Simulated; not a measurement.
# CePb3, r2SCAN: a self-consistent calculation at fixed positions

Program: an electronic-structure code (development build), plane waves with its own PAW datasets. The cell is a known structure type with other elements put in, then strained and with its atoms displaced. It was generated, and needn't be a real material.

## Input

Lengths are in Å, energies in eV and positions fractional. Keys for the starting density, mixing and convergence are left out.

```yaml
crystal:
  lattice:
    - [4.737247, 0.031432, 0.195236]
    - [0.031432, 5.136937, 0.098536]
    - [0.195236, 0.098536, 4.972311]
  symmetry: { detect: false, time_reversal: true }
  atoms:
    - { symbol: Ce, position: [0.987989, 0.016273, 0.991144], spin: 1.0 }
    - { symbol: Pb, position: [0.007108, 0.529679, 0.506872] }
    - { symbol: Pb, position: [0.503463, 0.985672, 0.503134] }
    - { symbol: Pb, position: [0.499701, 0.490714, 0.013016] }
kpoints:
  mp_grid: { grid: [4, 4, 4], shift: [0.5, 0.5, 0.5] }
magnetization:
  spin_polarized: true
scf:
  occupations: { method: gaussian, width: 0.1682 }
  lower_state_search: standard
hamiltonian:
  pseudopotentials: { kind: paw }
  xc: r2scan
basis:
  ecutwfc: 500
```

## Result

- Free energy: -42354.1088 eV per cell, -10588.5272 eV per atom (its zero depends on the PAW datasets)
- Energy extrapolated to zero smearing: -42354.0884 eV per cell
- Valence electrons: 54
- k-points at the start of the run: 32
- Spin: collinear
- Total spin moment of the cell: about 1.2 μB

Electrons near each atom are the smooth valence density's integral over a sphere (radii in Å: Ce 1.40, Pb 1.40). The spheres may overlap, only waves up to 11 Å⁻¹ are summed, and the values aren't ionic charges. The spin moments are the program's own, from other spheres that don't overlap.

| Atom | Electrons | Spin moment, μB |
|---|---|---|
| Ce 1 | 9.30 | 1.06 |
| Pb 2 | 12.04 | 0.01 |
| Pb 3 | 12.08 | 0.00 |
| Pb 4 | 12.06 | 0.02 |

Long-wave Fourier components of the smooth valence density, as its integral over the cell times exp(-iG·r), in electrons:

| h k l | d, Å | Re | Im |
|---|---|---|---|
| 0 1 0 | 5.134 | -2.58 | 1.54 |
| 0 0 1 | 4.957 | -2.77 | 0.25 |
| 1 0 0 | 4.726 | -2.86 | 0.33 |
| 0 1 1 | 3.636 | -3.19 | -2.72 |
| 1 0 1 | 3.566 | -2.93 | 1.89 |
| 0 1 -1 | 3.500 | -3.06 | -4.29 |
| 1 1 0 | 3.495 | -2.78 | 1.77 |
| 1 -1 0 | 3.459 | -3.00 | 0.25 |
| 1 0 -1 | 3.292 | -3.08 | -0.58 |
| 1 1 1 | 2.978 | 26.5 | -1.67 |
| 1 -1 1 | 2.881 | 25.5 | -0.23 |
| 1 -1 -1 | 2.794 | 24.5 | 1.30 |
| 1 1 -1 | 2.748 | 23.9 | -0.03 |
| 0 2 0 | 2.567 | 21.4 | -1.08 |

This state isn't known to be the ground state. An open f shell has many self-consistent states, and a run often ends in a higher one.
